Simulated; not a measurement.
# ONCH2, PBE: a self-consistent calculation at fixed positions

Program: an electronic-structure code (development build), plane waves with its own PAW datasets. The system is an isolated atom, molecule or cluster in a periodic box.

## Input

Lengths are in Å, energies in eV and positions fractional. Keys for the starting density, mixing and convergence are left out.

```yaml
crystal:
  lattice:
    - [11.635874, 0.0, 0.0]
    - [0.0, 8.502219, 0.0]
    - [0.0, 0.0, 8.230885]
  atoms:
    - { symbol: O, position: [0.608076927, 0.46416796, 0.542411684] }
    - { symbol: "N", position: [0.505510525, 0.53583204, 0.513244632] }
    - { symbol: C, position: [0.40620819, 0.464847566, 0.506042721], spin: -0.63 }
    - { symbol: H, position: [0.664032644, 0.50147785, 0.457588316] }
    - { symbol: H, position: [0.335967356, 0.526809041, 0.483608861] }
kpoints:
  mp_grid: { grid: [1, 1, 1], shift: [0.0, 0.0, 0.0] }
magnetization:
  spin_polarized: true
scf:
  occupations: { method: fermi_dirac, width: 0.0318 }
  lower_state_search: "off"
hamiltonian:
  pseudopotentials: { kind: paw }
  xc: pbe
basis:
  ecutwfc: 420
```

## Result

- Free energy: -1229.1499 eV per cell, -245.8300 eV per atom (its zero depends on the PAW datasets)
- Valence electrons: 17
- Spin: collinear
- Total spin moment of the cell: about -1.0 μB

Electrons near each atom are the smooth valence density's integral over a sphere (radii in Å: O 0.95, N 1.02, C 1.06, H 0.66). The spheres may overlap, only waves up to 11 Å⁻¹ are summed, and the values aren't ionic charges. The spin moments are the program's own, from other spheres that don't overlap.

| Atom | Electrons | Spin moment, μB |
|---|---|---|
| O 1 | 5.93 | -0.04 |
| N 2 | 5.42 | -0.11 |
| C 3 | 4.40 | -0.10 |
| H 4 | 0.95 | 0.00 |
| H 5 | 0.98 | -0.02 |

Long-wave Fourier components of the smooth valence density, as its integral over the cell times exp(-iG·r), in electrons:

| h k l | d, Å | Re | Im |
|---|---|---|---|
| 1 0 0 | 11.636 | -13.7 | 1.67 |
| 0 1 0 | 8.502 | -15.6 | -0.96 |
| 0 0 1 | 8.231 | -15.7 | 1.86 |
| 1 1 0 | 6.865 | 13.0 | -1.07 |
| 1 -1 0 | 6.865 | 12.1 | -2.16 |
| 1 0 1 | 6.720 | 11.8 | -3.03 |
| 1 0 -1 | 6.720 | 13.6 | 0.04 |
| 0 1 1 | 5.914 | 14.7 | -0.85 |
| 0 1 -1 | 5.914 | 14.1 | 2.57 |
| 2 0 0 | 5.818 | 6.32 | -2.47 |
| 1 1 1 | 5.272 | -11.4 | 2.55 |
| 1 1 -1 | 5.272 | -12.6 | -0.62 |
| 1 -1 1 | 5.272 | -10.2 | 3.17 |
| 1 -1 -1 | 5.272 | -12.2 | 0.70 |

This state isn't known to be the ground state.
